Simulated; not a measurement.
# TmPd2Si2, r2SCAN: a self-consistent calculation at fixed positions

Program: an electronic-structure code (development build), plane waves with its own PAW datasets. The cell is strained, with displaced atoms. It was generated, and needn't be a real material.

## Input

Lengths are in Å, energies in eV and positions fractional. Keys for the starting density, mixing and convergence are left out.

```yaml
crystal:
  lattice:
    - [0.090082, 4.189884, -0.032284]
    - [3.905597, 0.090082, -0.046871]
    - [2.054352, 2.178908, -4.868669]
  atoms:
    - { symbol: Tm, position: [0.994883, 0.972515, 0.010243] }
    - { symbol: Pd, position: [0.758842, 0.245031, 0.497042] }
    - { symbol: Pd, position: [0.262764, 0.730099, 0.509992] }
    - { symbol: Si, position: [0.355384, 0.354504, 0.275684] }
    - { symbol: Si, position: [0.614435, 0.606555, 0.753523] }
kpoints:
  mp_grid: { grid: [5, 5, 4], shift: [0.0, 0.5, 0.5] }
magnetization:
  spin_polarized: false
scf:
  occupations: { method: fermi_dirac }
  lower_state_search: standard
hamiltonian:
  pseudopotentials: { kind: paw }
  xc: r2scan
basis:
  ecutwfc: 500
```

## Result

- Free energy: -28175.3221 eV per cell, -5635.0644 eV per atom (its zero depends on the PAW datasets)
- Energy extrapolated to zero smearing: -28175.1488 eV per cell
- Valence electrons: 67
- k-points at the start of the run: 50
- Spin: not polarised

Electrons near each atom are the smooth valence density's integral over a sphere (radii in Å: Tm 1.40, Pd 1.40, Si 1.40). The spheres may overlap, only waves up to 11 Å⁻¹ are summed, and the values aren't ionic charges.

| Atom | Electrons |
|---|---|
| Tm 1 | 20.90 |
| Pd 2 | 17.89 |
| Pd 3 | 17.92 |
| Si 4 | 4.13 |
| Si 5 | 3.96 |

Long-wave Fourier components of the smooth valence density, as its integral over the cell times exp(-iG·r), in electrons:

| h k l | d, Å | Re | Im |
|---|---|---|---|
| 0 0 1 | 4.828 | -11.1 | -0.56 |
| 1 0 1 | 3.862 | 16.8 | -0.72 |
| 1 0 0 | 3.820 | 14.9 | 0.35 |
| 0 1 1 | 3.647 | 15.2 | 1.84 |
| 0 1 0 | 3.589 | 13.5 | 2.60 |
| 1 1 1 | 2.920 | -5.50 | 2.72 |
| 1 -1 0 | 2.793 | -5.09 | 1.06 |
| 1 0 2 | 2.570 | 13.3 | -1.25 |
| 1 0 -1 | 2.533 | 14.4 | 1.56 |
| 1 1 2 | 2.530 | 33.9 | 0.37 |
| 0 1 2 | 2.512 | 15.6 | 0.59 |
| 1 1 0 | 2.468 | 32.9 | 2.99 |
| 0 1 -1 | 2.455 | 15.8 | 3.57 |
| 1 -1 -1 | 2.425 | 32.4 | -3.41 |

This state isn't known to be the ground state.
